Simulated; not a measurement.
# OH, r2SCAN: a self-consistent calculation at fixed positions

Program: an electronic-structure code (development build), plane waves with its own PAW datasets. The system is an isolated atom, molecule or cluster in a periodic box.

## Input

Lengths are in Å, energies in eV and positions fractional. Keys for the starting density, mixing and convergence are left out.

```yaml
crystal:
  lattice:
    - [10.353442, 0.0, 0.0]
    - [0.0, 9.927622, 0.0]
    - [0.0, 0.0, 9.788843]
  atoms:
    - { symbol: O, position: [0.457808315, 0.487642091, 0.520315185], spin: 1.0 }
    - { symbol: H, position: [0.542191685, 0.512357909, 0.479684815], spin: 0.0 }
kpoints:
  mp_grid: { grid: [1, 1, 1], shift: [0.0, 0.0, 0.0] }
magnetization:
  spin_polarized: true
scf:
  occupations: { method: gaussian, width: 0.022 }
hamiltonian:
  pseudopotentials: { kind: paw }
  xc: r2scan
basis:
  ecutwfc: 500
```

## Result

- Free energy: -581.4661 eV per cell, -290.7330 eV per atom (its zero depends on the PAW datasets)
- Energy extrapolated to zero smearing: -581.4661 eV per cell
- Valence electrons: 7
- k-points at the start of the run: 1
- Spin: collinear
- Total spin moment of the cell: about 1.0 μB

Electrons near each atom are the smooth valence density's integral over a sphere (radii in Å: O 0.95, H 0.66). The spheres may overlap, only waves up to 11 Å⁻¹ are summed, and the values aren't ionic charges. The spin moments are the program's own, from other spheres that don't overlap.

| Atom | Electrons | Spin moment, μB |
|---|---|---|
| O 1 | 5.49 | 0.34 |
| H 2 | 1.00 | -0.01 |

Long-wave Fourier components of the smooth valence density, as its integral over the cell times exp(-iG·r), in electrons:

| h k l | d, Å | Re | Im |
|---|---|---|---|
| 1 0 0 | 10.353 | -6.54 | -1.44 |
| 0 1 0 | 9.928 | -6.75 | -0.43 |
| 0 0 1 | 9.789 | -6.67 | 0.69 |
| 1 1 0 | 7.166 | 6.17 | 1.78 |
| 1 -1 0 | 7.166 | 6.46 | 0.99 |
| 1 0 1 | 7.113 | 6.43 | 0.72 |
| 1 0 -1 | 7.113 | 6.04 | 2.03 |
| 0 1 1 | 6.970 | 6.48 | -0.26 |
| 0 1 -1 | 6.970 | 6.39 | 1.08 |
| 1 1 1 | 5.782 | -6.11 | -1.08 |
| 1 1 -1 | 5.782 | -5.65 | -2.32 |
| 1 -1 1 | 5.782 | -6.31 | -0.31 |
| 1 -1 -1 | 5.782 | -6.01 | -1.59 |
| 2 0 0 | 5.177 | 5.32 | 2.52 |

This state isn't known to be the ground state.
